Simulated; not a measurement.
# Br2B2N2H10, a composed functional: a self-consistent calculation at fixed positions

Program: an electronic-structure code (development build), plane waves with its own PAW datasets. The cell is a known structure type with other elements put in, at an estimated volume. It was generated, and needn't be a real material.

## Input

Lengths are in Å, energies in eV and positions fractional. Keys for the starting density, mixing and convergence are left out.

```yaml
crystal:
  lattice:
    - [3.384677, 2.99089, 0.0]
    - [3.384677, -2.99089, 0.0]
    - [0.0, 0.0, -8.373584]
  atoms:
    - { symbol: Br, position: [0.65433, 0.34567, 0.15496] }
    - { symbol: Br, position: [0.34567, 0.65433, 0.65496] }
    - { symbol: B, position: [0.8555, 0.1445, 0.9748] }
    - { symbol: B, position: [0.1445, 0.8555, 0.4748] }
    - { symbol: "N", position: [0.1028, 0.8972, 0.0465] }
    - { symbol: "N", position: [0.8972, 0.1028, 0.5465] }
    - { symbol: H, position: [0.97, 0.316, 0.908] }
    - { symbol: H, position: [0.03, 0.684, 0.408] }
    - { symbol: H, position: [0.684, 0.03, 0.908] }
    - { symbol: H, position: [0.316, 0.97, 0.408] }
    - { symbol: H, position: [0.212899, 0.787101, 0.951919] }
    - { symbol: H, position: [0.787101, 0.212899, 0.451919] }
    - { symbol: H, position: [0.011496, 0.7436, 0.116048] }
    - { symbol: H, position: [0.988504, 0.2564, 0.616048] }
    - { symbol: H, position: [0.2564, 0.988504, 0.116048] }
    - { symbol: H, position: [0.7436, 0.011496, 0.616048] }
kpoints:
  mp_grid: { grid: [4, 4, 2], shift: [0.0, 0.0, 0.5] }
magnetization:
  spin_polarized: false
scf:
  occupations: { method: fermi_dirac }
  lower_state_search: "off"
hamiltonian:
  pseudopotentials: { kind: paw }
  xc: { exchange: r2scan, correlation: pbe }
basis:
  ecutwfc: 500
```

## Result

- Free energy: -6834.9382 eV per cell, -427.1836 eV per atom (its zero depends on the PAW datasets)
- Energy extrapolated to zero smearing: -6834.9382 eV per cell
- Valence electrons: 40
- k-points at the start of the run: 7
- Spin: not polarised

Electrons near each atom are the smooth valence density's integral over a sphere (radii in Å: Br 1.40, B 1.15, N 1.02, H 0.66). The spheres may overlap, only waves up to 11 Å⁻¹ are summed, and the values aren't ionic charges.

| Atom | Electrons |
|---|---|
| Br 1 | 6.32 |
| Br 2 | 6.32 |
| B 3 | 3.83 |
| B 4 | 3.83 |
| N 5 | 5.60 |
| N 6 | 5.60 |
| H 7 | 0.87 |
| H 8 | 0.87 |
| H 9 | 0.87 |
| H 10 | 0.87 |
| H 11 | 0.93 |
| H 12 | 0.93 |
| H 13 | 0.93 |
| H 14 | 0.93 |
| H 15 | 0.93 |
| H 16 | 0.93 |

Long-wave Fourier components of the smooth valence density, as its integral over the cell times exp(-iG·r), in electrons:

| h k l | d, Å | Re | Im |
|---|---|---|---|
| 0 1 0 | 4.482 | 6.65 | 0.00 |
| 1 0 0 | 4.482 | 6.65 | 0.00 |
| 0 0 2 | 4.187 | 10.1 | -10.4 |
| 0 1 1 | 3.952 | -2.26 | -1.49 |
| 0 1 -1 | 3.952 | 2.26 | -1.49 |
| 1 0 1 | 3.952 | 2.26 | 1.49 |
| 1 0 -1 | 3.952 | -2.26 | 1.49 |
| 1 1 0 | 3.385 | 18.2 | 0.00 |
| 0 1 2 | 3.060 | 8.17 | 0.64 |
| 0 1 -2 | 3.060 | 8.17 | -0.64 |
| 1 0 2 | 3.060 | 8.17 | 0.64 |
| 1 0 -2 | 3.060 | 8.17 | -0.64 |
| 1 -1 0 | 2.991 | -3.83 | 0.00 |
| 1 -1 1 | 2.817 | -8.68 | -6.31 |

This state isn't known to be the ground state.
